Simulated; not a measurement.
# Ge2Ho4, a composed functional: a self-consistent calculation at fixed positions

Program: an electronic-structure code (development build), plane waves with its own PAW datasets. The cell is a known structure type with other elements put in, then strained and with its atoms displaced. It was generated, and needn't be a real material.

## Input

Lengths are in Å, energies in eV and positions fractional. Keys for the starting density, mixing and convergence are left out.

```yaml
crystal:
  lattice:
    - [2.766797, 4.675688, -0.033334]
    - [-2.796511, 4.692843, -0.014231]
    - [-0.024875, -0.035759, 6.941058]
  atoms:
    - { symbol: Ge, position: [0.339337, 0.32112, 0.283863] }
    - { symbol: Ge, position: [0.669984, 0.674869, 0.781265] }
    - { symbol: Ho, position: [0.003692, 0.973336, 0.996994] }
    - { symbol: Ho, position: [0.960224, 0.088441, 0.508556] }
    - { symbol: Ho, position: [0.358381, 0.28845, 0.784406] }
    - { symbol: Ho, position: [0.659603, 0.679959, 0.319306] }
kpoints:
  mp_grid: { grid: [4, 4, 3], shift: [0.5, 0.0, 0.5] }
magnetization:
  spin_polarized: false
scf:
  occupations: { method: fermi_dirac }
  lower_state_search: "off"
hamiltonian:
  pseudopotentials: { kind: paw }
  xc:
    exchange: { pbe: { weight: 1.0, kappa: 1.143, mu: 0.1486 } }
    correlation: pbesol
basis:
  ecutwfc: 420
```

## Result

- Free energy: -53508.5360 eV per cell, -8918.0893 eV per atom (its zero depends on the PAW datasets)
- Energy extrapolated to zero smearing: -53507.1787 eV per cell
- Valence electrons: 112
- k-points at the start of the run: 24
- Spin: not polarised

Electrons near each atom are the smooth valence density's integral over a sphere (radii in Å: Ge 1.40, Ho 1.40). The spheres may overlap, only waves up to 11 Å⁻¹ are summed, and the values aren't ionic charges.

| Atom | Electrons |
|---|---|
| Ge 1 | 12.75 |
| Ge 2 | 12.78 |
| Ho 3 | 18.90 |
| Ho 4 | 18.94 |
| Ho 5 | 18.91 |
| Ho 6 | 18.93 |

Long-wave Fourier components of the smooth valence density, as its integral over the cell times exp(-iG·r), in electrons:

| h k l | d, Å | Re | Im |
|---|---|---|---|
| 0 0 1 | 6.941 | -4.14 | 2.76 |
| 0 1 0 | 4.797 | 9.49 | -7.52 |
| 1 0 0 | 4.770 | 1.57 | 5.36 |
| 1 1 0 | 4.684 | 0.68 | -3.32 |
| 1 0 -1 | 3.952 | -2.93 | -8.31 |
| 0 1 1 | 3.947 | 13.1 | 8.95 |
| 0 1 -1 | 3.944 | -4.58 | 2.52 |
| 1 0 1 | 3.911 | 7.23 | -8.99 |
| 1 1 -1 | 3.901 | 8.07 | 12.5 |
| 1 1 1 | 3.864 | -3.80 | 10.6 |
| 0 0 2 | 3.470 | -12.7 | 24.9 |
| 1 0 -2 | 2.821 | 49.8 | 18.1 |
| 0 1 2 | 2.813 | 33.4 | -10.2 |
| 0 1 -2 | 2.811 | 41.8 | 8.69 |

This state isn't known to be the ground state.
